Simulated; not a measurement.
# Ga2Li2MnSnIr, a composed functional: a self-consistent calculation at fixed positions

Program: an electronic-structure code (development build), plane waves with its own PAW datasets. The cell is a stack of two films. It was generated, and needn't be a real material.

## Input

Lengths are in Å, energies in eV and positions fractional. Keys for the starting density, mixing and convergence are left out.

```yaml
crystal:
  lattice:
    - [4.371664, 0.004365, 0.020385]
    - [2.189613, 3.877941, 0.055702]
    - [0.037133, 0.095726, 8.187415]
  atoms:
    - { symbol: Ga, position: [0.659152, 0.551315, 0.194562] }
    - { symbol: Ga, position: [0.060966, 0.883243, 0.282499] }
    - { symbol: Li, position: [0.36943, 0.163635, 0.384843] }
    - { symbol: Li, position: [0.426758, 0.166718, 0.056029] }
    - { symbol: Mn, position: [0.158633, 0.306184, 0.633472] }
    - { symbol: Sn, position: [0.502314, 0.649062, 0.731714] }
    - { symbol: Ir, position: [0.798311, 0.946687, 0.850331] }
kpoints:
  mp_grid: { grid: [5, 5, 3], shift: [0.0, 0.5, 0.0] }
magnetization:
  spin_polarized: false
scf:
  occupations: { method: gaussian, width: 0.0237 }
  lower_state_search: "off"
hamiltonian:
  pseudopotentials: { kind: paw }
  xc: { exchange: b88, correlation: pbe }
basis:
  ecutwfc: 420
```

## Result

- Free energy: -29915.7254 eV per cell, -4273.6751 eV per atom (its zero depends on the PAW datasets)
- Energy extrapolated to zero smearing: -29915.7237 eV per cell
- Valence electrons: 78
- k-points at the start of the run: 38
- Spin: not polarised

Electrons near each atom are the smooth valence density's integral over a sphere (radii in Å: Ga 1.40, Li 1.40, Mn 1.40, Sn 1.40, Ir 1.40). The spheres may overlap, only waves up to 11 Å⁻¹ are summed, and the values aren't ionic charges.

| Atom | Electrons |
|---|---|
| Ga 1 | 11.94 |
| Ga 2 | 11.97 |
| Li 3 | 2.96 |
| Li 4 | 3.09 |
| Mn 5 | 14.21 |
| Sn 6 | 12.46 |
| Ir 7 | 15.86 |

Long-wave Fourier components of the smooth valence density, as its integral over the cell times exp(-iG·r), in electrons:

| h k l | d, Å | Re | Im |
|---|---|---|---|
| 0 0 1 | 8.185 | 0.57 | 9.82 |
| 0 0 2 | 4.093 | -30.7 | -4.10 |
| 0 1 0 | 3.875 | 1.78 | 7.26 |
| 1 1 0 | 3.811 | 1.97 | -3.13 |
| 1 0 0 | 3.805 | 0.89 | 4.14 |
| 0 1 1 | 3.534 | 10.3 | 8.85 |
| 1 1 1 | 3.481 | 0.40 | -6.63 |
| 0 1 -1 | 3.471 | -0.10 | 6.84 |
| 1 0 -1 | 3.455 | -6.42 | 20.7 |
| 1 0 1 | 3.446 | -4.33 | 12.3 |
| 1 1 -1 | 3.429 | 10.1 | 18.5 |
| 0 1 2 | 2.847 | -7.50 | 6.25 |
| 1 1 2 | 2.816 | -32.5 | 17.4 |
| 1 0 -2 | 2.792 | 10.6 | -10.3 |

This state isn't known to be the ground state.
